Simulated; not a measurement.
# CaTiO3, r2SCAN: a self-consistent calculation at fixed positions

Program: an electronic-structure code (development build), plane waves with its own PAW datasets. The cell is a slab in vacuum. It was generated, and needn't be a real material.

## Input

Lengths are in Å, energies in eV and positions fractional. Keys for the starting density, mixing and convergence are left out.

```yaml
crystal:
  lattice:
    - [3.721986, 0.0, 0.0]
    - [0.073199, 3.685486, 0.0]
    - [0.0, 0.0, 19.17562707]
  atoms:
    - { symbol: Ca, position: [0.01551, 0.955147, 0.54916483] }
    - { symbol: Ti, position: [0.503437, 0.459808, 0.44327103] }
    - { symbol: O, position: [0.031523, 0.49183, 0.45510004] }
    - { symbol: O, position: [0.550261, 0.952886, 0.44884352] }
    - { symbol: O, position: [0.486706, 0.500158, 0.55672897] }
kpoints:
  mp_grid: { grid: [5, 5, 1], shift: [0.0, 0.0, 0.0] }
magnetization:
  spin_polarized: false
scf:
  occupations: { method: fermi_dirac, width: 0.0105 }
  lower_state_search: "off"
hamiltonian:
  pseudopotentials: { kind: paw }
  xc: r2scan
efield:
  axis: 3
  dipole_correction: true
basis:
  ecutwfc: 500
```

## Result

- Free energy: -6037.9466 eV per cell, -1207.5893 eV per atom (its zero depends on the PAW datasets)
- Energy extrapolated to zero smearing: -6037.9466 eV per cell
- Valence electrons: 40
- k-points at the start of the run: 13
- Spin: not polarised

Electrons near each atom are the smooth valence density's integral over a sphere (radii in Å: Ca 1.40, Ti 1.40, O 0.95). The spheres may overlap, only waves up to 11 Å⁻¹ are summed, and the values aren't ionic charges.

| Atom | Electrons |
|---|---|
| Ca 1 | 8.37 |
| Ti 2 | 12.17 |
| O 3 | 5.81 |
| O 4 | 5.81 |
| O 5 | 5.59 |

Long-wave Fourier components of the smooth valence density, as its integral over the cell times exp(-iG·r), in electrons:

| h k l | d, Å | Re | Im |
|---|---|---|---|
| 0 0 1 | 19.176 | -37.4 | -2.60 |
| 0 0 2 | 9.588 | 30.3 | 4.80 |
| 0 0 3 | 6.392 | -20.1 | -6.29 |
| 0 0 4 | 4.794 | 8.64 | 6.93 |
| 0 0 5 | 3.835 | 2.08 | -6.72 |
| 1 0 0 | 3.721 | -6.68 | -0.34 |
| 0 1 0 | 3.686 | -6.98 | 1.01 |
| 1 0 1 | 3.653 | 6.66 | 3.32 |
| 1 0 -1 | 3.653 | 5.44 | -2.66 |
| 0 1 1 | 3.619 | 5.64 | 1.56 |
| 0 1 -1 | 3.619 | 7.28 | -3.51 |
| 1 0 2 | 3.469 | -5.42 | -5.82 |
| 1 0 -2 | 3.469 | -3.19 | 5.21 |
| 0 1 2 | 3.440 | -3.50 | -3.88 |

This state isn't known to be the ground state.
